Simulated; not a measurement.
# Mo4N12, r2SCAN: a self-consistent calculation at fixed positions

Program: an electronic-structure code (development build), plane waves with its own PAW datasets. The cell is a known structure type with other elements put in, at an estimated volume. It was generated, and needn't be a real material.

## Input

Lengths are in Å, energies in eV and positions fractional. Keys for the starting density, mixing and convergence are left out.

```yaml
crystal:
  lattice:
    - [4.072356, 0.0, 0.0]
    - [0.0, 14.243378, 0.0]
    - [0.0, 0.0, 3.801181]
  atoms:
    - { symbol: Mo, position: [0.073, 0.101, 0.25] }
    - { symbol: Mo, position: [0.927, 0.899, 0.75] }
    - { symbol: Mo, position: [0.573, 0.399, 0.75] }
    - { symbol: Mo, position: [0.427, 0.601, 0.25] }
    - { symbol: "N", position: [0.544, 0.426, 0.25] }
    - { symbol: "N", position: [0.456, 0.574, 0.75] }
    - { symbol: "N", position: [0.044, 0.074, 0.75] }
    - { symbol: "N", position: [0.956, 0.926, 0.25] }
    - { symbol: "N", position: [0.615, 0.091, 0.25] }
    - { symbol: "N", position: [0.385, 0.909, 0.75] }
    - { symbol: "N", position: [0.115, 0.409, 0.75] }
    - { symbol: "N", position: [0.885, 0.591, 0.25] }
    - { symbol: "N", position: [0.053, 0.223, 0.25] }
    - { symbol: "N", position: [0.947, 0.777, 0.75] }
    - { symbol: "N", position: [0.553, 0.277, 0.75] }
    - { symbol: "N", position: [0.447, 0.723, 0.25] }
kpoints:
  mp_grid: { grid: [5, 2, 5], shift: [0.0, 0.0, 0.5] }
magnetization:
  spin_polarized: false
scf:
  occupations: { method: fermi_dirac }
  lower_state_search: "off"
hamiltonian:
  pseudopotentials: { kind: paw }
  xc: r2scan
basis:
  ecutwfc: 500
```

## Result

- Free energy: -24465.8630 eV per cell, -1529.1164 eV per atom (its zero depends on the PAW datasets)
- Energy extrapolated to zero smearing: -24465.6481 eV per cell
- Valence electrons: 116
- k-points at the start of the run: 18
- Spin: not polarised

Electrons near each atom are the smooth valence density's integral over a sphere (radii in Å: Mo 1.40, N 1.02). The spheres may overlap, only waves up to 11 Å⁻¹ are summed, and the values aren't ionic charges.

| Atom | Electrons |
|---|---|
| Mo 1 | 13.82 |
| Mo 2 | 13.82 |
| Mo 3 | 13.82 |
| Mo 4 | 13.82 |
| N 5 | 4.84 |
| N 6 | 4.84 |
| N 7 | 4.84 |
| N 8 | 4.84 |
| N 9 | 4.64 |
| N 10 | 4.64 |
| N 11 | 4.64 |
| N 12 | 4.64 |
| N 13 | 4.69 |
| N 14 | 4.69 |
| N 15 | 4.69 |
| N 16 | 4.69 |

Long-wave Fourier components of the smooth valence density, as its integral over the cell times exp(-iG·r), in electrons:

| h k l | d, Å | Re | Im |
|---|---|---|---|
| 0 2 0 | 7.122 | 15.6 | 0.00 |
| 1 1 0 | 3.916 | 33.6 | 0.00 |
| 1 -1 0 | 3.916 | 33.6 | 0.00 |
| 0 4 0 | 3.561 | -31.6 | 0.00 |
| 1 2 0 | 3.535 | -10.7 | 0.00 |
| 1 -2 0 | 3.535 | 10.7 | 0.00 |
| 0 2 1 | 3.353 | -38.1 | 0.00 |
| 0 2 -1 | 3.353 | 38.1 | 0.00 |
| 1 3 0 | 3.091 | -11.7 | 0.00 |
| 1 -3 0 | 3.091 | -11.7 | 0.00 |
| 1 0 1 | 2.779 | -4.56 | 0.00 |
| 1 0 -1 | 2.779 | 4.56 | 0.00 |
| 1 1 1 | 2.727 | -15.8 | 0.00 |
| 1 1 -1 | 2.727 | 15.8 | 0.00 |

This state isn't known to be the ground state.
